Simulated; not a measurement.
# PbF3Cs, PBE: a self-consistent calculation at fixed positions

Program: an electronic-structure code (development build), plane waves with its own PAW datasets. The cell is strained, with displaced atoms. It was generated, and needn't be a real material.

## Input

Lengths are in Å, energies in eV and positions fractional. Keys for the starting density, mixing and convergence are left out.

```yaml
crystal:
  lattice:
    - [4.895072, 0.030995, -0.08455]
    - [0.030995, 4.919055, -0.009989]
    - [-0.08455, -0.009989, 4.841633]
  atoms:
    - { symbol: Pb, position: [0.011431, 0.98162, 0.995151] }
    - { symbol: F, position: [0.488952, 0.00538, 0.978843] }
    - { symbol: F, position: [0.993734, 0.490366, 0.994887] }
    - { symbol: F, position: [0.03564, 0.997645, 0.487796] }
    - { symbol: Cs, position: [0.525588, 0.486343, 0.494818] }
kpoints:
  mp_grid: { grid: [4, 4, 4], shift: [0.0, 0.0, 0.5] }
magnetization:
  spin_polarized: false
scf:
  occupations: { method: fermi_dirac, width: 0.0155 }
  lower_state_search: "off"
hamiltonian:
  pseudopotentials: { kind: paw }
  xc: pbe
basis:
  ecutwfc: 420
```

## Result

- Free energy: -20006.4713 eV per cell, -4001.2943 eV per atom (its zero depends on the PAW datasets)
- Energy extrapolated to zero smearing: -20006.4713 eV per cell
- Valence electrons: 44
- k-points at the start of the run: 32
- Spin: not polarised

Electrons near each atom are the smooth valence density's integral over a sphere (radii in Å: Pb 1.40, F 0.96, Cs 1.40). The spheres may overlap, only waves up to 11 Å⁻¹ are summed, and the values aren't ionic charges.

| Atom | Electrons |
|---|---|
| Pb 1 | 11.81 |
| F 2 | 6.66 |
| F 3 | 6.66 |
| F 4 | 6.67 |
| Cs 5 | 6.67 |

Long-wave Fourier components of the smooth valence density, as the integral over the cell of the density times exp(-iG·r), in electrons:

| h k l | d, Å | Re | Im |
|---|---|---|---|
| 0 1 0 | 4.919 | 11.4 | 0.20 |
| 1 0 0 | 4.893 | 11.3 | -1.47 |
| 0 0 1 | 4.839 | 11.3 | 0.72 |
| 1 0 -1 | 3.502 | 6.67 | 0.59 |
| 1 1 0 | 3.491 | 6.35 | -1.95 |
| 0 1 -1 | 3.456 | 6.27 | 0.13 |
| 1 -1 0 | 3.447 | 5.95 | -4.38 |
| 0 1 1 | 3.443 | 6.24 | 1.18 |
| 1 0 1 | 3.382 | 6.30 | -0.68 |
| 1 1 -1 | 2.869 | -11.5 | 2.09 |
| 1 -1 -1 | 2.837 | -11.5 | 1.33 |
| 1 1 1 | 2.795 | -11.4 | -0.24 |
| 1 -1 1 | 2.779 | -11.3 | -0.97 |
| 0 2 0 | 2.459 | 22.1 | 2.08 |

This state isn't known to be the ground state.
